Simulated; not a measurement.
# Ge4Te4, revPBE with spin-orbit coupling: a self-consistent calculation at fixed positions

Program: an electronic-structure code (development build), plane waves with its own PAW datasets. The cell matches entry 2108392 of the Crystallography Open Database, at 1.005 times its volume per atom.

## Input

Lengths are in Å, energies in eV and positions fractional. Keys for the starting density, mixing and convergence are left out.

```yaml
crystal:
  lattice:
    - [7.381076, 0.0, 0.0]
    - [0.0, 3.931332, 0.0]
    - [0.0, 0.0, 5.707337]
  atoms:
    - { symbol: Ge, position: [0.0703, 0.25, 0.8267] }
    - { symbol: Ge, position: [0.4297, 0.75, 0.3267] }
    - { symbol: Ge, position: [0.5703, 0.25, 0.6733] }
    - { symbol: Ge, position: [0.9297, 0.75, 0.1733] }
    - { symbol: Te, position: [0.1716, 0.25, 0.37428] }
    - { symbol: Te, position: [0.3284, 0.75, 0.87428] }
    - { symbol: Te, position: [0.6716, 0.25, 0.12572] }
    - { symbol: Te, position: [0.8284, 0.75, 0.62572] }
kpoints:
  mp_grid: { grid: [3, 5, 3], shift: [0.0, 0.5, 0.5] }
magnetization:
  noncollinear: true
  spin_orbit: true
scf:
  occupations: { method: fermi_dirac, width: 0.0949 }
hamiltonian:
  pseudopotentials: { kind: paw_fr }
  xc: revpbe
basis:
  ecutwfc: 420
```

## Result

- Free energy: -45149.9812 eV per cell, -5643.7477 eV per atom (its zero depends on the PAW datasets)
- Energy extrapolated to zero smearing: -45149.9678 eV per cell
- Valence electrons: 120
- k-points at the start of the run: 12
- Spin: spinor wavefunctions, with every site's spin moment under 0.01 μB

Electrons near each atom are the smooth valence density's integral over a sphere (radii in Å: Ge 1.40, Te 1.40). The spheres may overlap, only waves up to 11 Å⁻¹ are summed, and the values aren't ionic charges.

| Atom | Electrons |
|---|---|
| Ge 1 | 12.92 |
| Ge 2 | 12.92 |
| Ge 3 | 12.92 |
| Ge 4 | 12.92 |
| Te 5 | 14.23 |
| Te 6 | 14.23 |
| Te 7 | 14.23 |
| Te 8 | 14.23 |

Long-wave Fourier components of the smooth valence density, as its integral over the cell times exp(-iG·r), in electrons:

| h k l | d, Å | Re | Im |
|---|---|---|---|
| 1 0 1 | 4.515 | 3.03 | 0.00 |
| 1 0 -1 | 4.515 | 3.03 | 0.00 |
| 2 0 0 | 3.691 | 2.89 | 0.00 |
| 0 1 1 | 3.238 | 7.15 | 0.00 |
| 0 1 -1 | 3.238 | -7.15 | 0.00 |
| 2 0 1 | 3.099 | 3.99 | 0.00 |
| 2 0 -1 | 3.099 | -3.99 | 0.00 |
| 1 1 1 | 2.965 | 15.5 | 0.00 |
| 1 1 -1 | 2.965 | 15.5 | 0.00 |
| 1 -1 1 | 2.965 | -15.5 | 0.00 |
| 1 -1 -1 | 2.965 | -15.5 | 0.00 |
| 0 0 2 | 2.854 | -21.7 | 0.00 |
| 2 1 0 | 2.691 | -56.1 | 0.00 |
| 2 -1 0 | 2.691 | 56.1 | 0.00 |

This state isn't known to be the ground state.
